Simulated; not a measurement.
# KErSe2, PBE with spin-orbit coupling: a self-consistent calculation at fixed positions

Program: an electronic-structure code (development build), plane waves with its own PAW datasets. The cell is a known structure type with other elements put in, then strained and with its atoms displaced. It was generated, and needn't be a real material.

## Input

Lengths are in Å, energies in eV and positions fractional. Keys for the starting density, mixing and convergence are left out.

```yaml
crystal:
  lattice:
    - [2.008159, 3.493174, 0.02291]
    - [-2.015956, 3.497676, 0.066752]
    - [-2.093373, 1.26187, 7.510356]
  atoms:
    - { symbol: K, position: [0.00531, 0.016287, 0.995501] }
    - { symbol: Er, position: [0.506809, 0.014439, 0.484894], spin: 3, spin_axis: [-0.26505, 0.15977, 0.95091] }
    - { symbol: Se, position: [0.203343, 0.571569, 0.687159] }
    - { symbol: Se, position: [0.736148, 0.497663, 0.287583] }
kpoints:
  mp_grid: { grid: [5, 5, 3], shift: [0.5, 0.0, 0.5] }
magnetization:
  noncollinear: true
  spin_orbit: true
scf:
  occupations: { method: fermi_dirac }
hamiltonian:
  pseudopotentials: { kind: paw_fr }
  xc: pbe
basis:
  ecutwfc: 420
```

## Result

- Free energy: -24584.0042 eV per cell, -6146.0011 eV per atom (its zero depends on the PAW datasets)
- Energy extrapolated to zero smearing: -24583.9748 eV per cell
- Valence electrons: 63
- k-points at the start of the run: 75
- Spin: spinor wavefunctions
- Total spin moment of the cell: about (0.1, -0.6, 2.5) μB

Electrons near each atom are the smooth valence density's integral over a sphere (radii in Å: K 1.40, Er 1.40, Se 1.40). The spheres may overlap, only waves up to 11 Å⁻¹ are summed, and the values aren't ionic charges. The spin moments are the program's own, under a smooth weight round each atom that overlaps its neighbours', so an atom can show some of a neighbour's spin and they needn't add up to the total.

| Atom | Electrons | Spin moment (x, y, z), μB |
|---|---|---|
| K 1 | 7.88 | 0.00, 0.00, 0.00 |
| Er 2 | 19.97 | 0.14, -0.59, 2.30 |
| Se 3 | 15.18 | 0.00, -0.01, 0.03 |
| Se 4 | 15.21 | 0.00, -0.01, 0.03 |

Long-wave Fourier components of the smooth valence density, as its integral over the cell times exp(-iG·r), in electrons:

| h k l | d, Å | Re | Im |
|---|---|---|---|
| 0 0 1 | 7.470 | -21.4 | -2.42 |
| 0 0 2 | 3.735 | 2.13 | 0.24 |
| 0 1 1 | 3.465 | -8.03 | -0.76 |
| 1 0 0 | 3.440 | -7.53 | 0.96 |
| 1 1 0 | 3.440 | -6.79 | 1.23 |
| 1 1 1 | 3.361 | -2.12 | -2.40 |
| 1 0 -1 | 3.333 | -1.98 | -5.00 |
| 0 1 0 | 3.303 | -1.41 | 2.95 |
| 0 1 2 | 3.005 | 39.6 | 0.01 |
| 1 0 1 | 2.951 | 38.3 | 6.00 |
| 1 1 -1 | 2.932 | 38.1 | -6.10 |
| 1 1 2 | 2.791 | 0.92 | 0.18 |
| 1 0 -2 | 2.759 | 1.77 | 3.07 |
| 0 1 -1 | 2.713 | 1.46 | -1.23 |

This state isn't known to be the ground state. An open f shell has many self-consistent states, and a run often ends in a higher one.
